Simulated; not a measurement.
# In4Te2O6, a composed functional: a self-consistent calculation at fixed positions

Program: an electronic-structure code (development build), plane waves with its own PAW datasets. The cell is a known structure type with other elements put in, at an estimated volume. It was generated, and needn't be a real material.

## Input

Lengths are in Å, energies in eV and positions fractional. Keys for the starting density, mixing and convergence are left out.

```yaml
crystal:
  lattice:
    - [5.975502, 0.0, 0.0]
    - [0.0, 10.607068, 0.0]
    - [0.0, 0.0, 3.760013]
  atoms:
    - { symbol: In, position: [0.1907, 0.5528, 0.0] }
    - { symbol: In, position: [0.8093, 0.4472, 0.0] }
    - { symbol: In, position: [0.8093, 0.0528, 0.0] }
    - { symbol: In, position: [0.1907, 0.9472, 0.0] }
    - { symbol: Te, position: [0.4452, 0.25, 0.4991] }
    - { symbol: Te, position: [0.5548, 0.75, 0.4991] }
    - { symbol: O, position: [0.501, 0.13, 0.878] }
    - { symbol: O, position: [0.499, 0.87, 0.878] }
    - { symbol: O, position: [0.499, 0.63, 0.878] }
    - { symbol: O, position: [0.501, 0.37, 0.878] }
    - { symbol: O, position: [0.734, 0.25, 0.438] }
    - { symbol: O, position: [0.266, 0.75, 0.438] }
kpoints:
  mp_grid: { grid: [3, 2, 5], shift: [0.0, 0.0, 0.0] }
magnetization:
  spin_polarized: false
scf:
  occupations: { method: fermi_dirac }
  lower_state_search: "off"
hamiltonian:
  pseudopotentials: { kind: paw }
  xc: { exchange: r2scan, correlation: pbesol }
basis:
  ecutwfc: 500
```

## Result

- Free energy: -39901.7636 eV per cell, -3325.1470 eV per atom (its zero depends on the PAW datasets)
- Energy extrapolated to zero smearing: -39901.6976 eV per cell
- Valence electrons: 120
- k-points at the start of the run: 12
- Spin: not polarised

Electrons near each atom are the smooth valence density's integral over a sphere (radii in Å: In 1.40, Te 1.40, O 0.95). The spheres may overlap, only waves up to 11 Å⁻¹ are summed, and the values aren't ionic charges.

| Atom | Electrons |
|---|---|
| In 1 | 11.43 |
| In 2 | 11.43 |
| In 3 | 11.43 |
| In 4 | 11.43 |
| Te 5 | 14.87 |
| Te 6 | 14.87 |
| O 7 | 5.78 |
| O 8 | 5.78 |
| O 9 | 5.78 |
| O 10 | 5.78 |
| O 11 | 5.85 |
| O 12 | 5.85 |

Long-wave Fourier components of the smooth valence density, as its integral over the cell times exp(-iG·r), in electrons:

| h k l | d, Å | Re | Im |
|---|---|---|---|
| 1 0 0 | 5.976 | -32.9 | 0.00 |
| 0 2 0 | 5.303 | -4.81 | 0.00 |
| 1 1 0 | 5.206 | 15.1 | 0.00 |
| 1 -1 0 | 5.206 | -15.1 | 0.00 |
| 1 2 0 | 3.967 | 34.3 | 0.00 |
| 1 -2 0 | 3.967 | 34.3 | 0.00 |
| 0 0 1 | 3.760 | 18.7 | 9.91 |
| 1 0 1 | 3.182 | 16.9 | -12.6 |
| 1 0 -1 | 3.182 | 16.9 | 12.6 |
| 0 2 1 | 3.067 | 50.7 | 3.06 |
| 0 2 -1 | 3.067 | 50.7 | -3.06 |
| 1 1 1 | 3.048 | 7.24 | -3.23 |
| 1 1 -1 | 3.048 | 7.24 | 3.23 |
| 1 -1 1 | 3.048 | -7.24 | 3.23 |

This state isn't known to be the ground state.
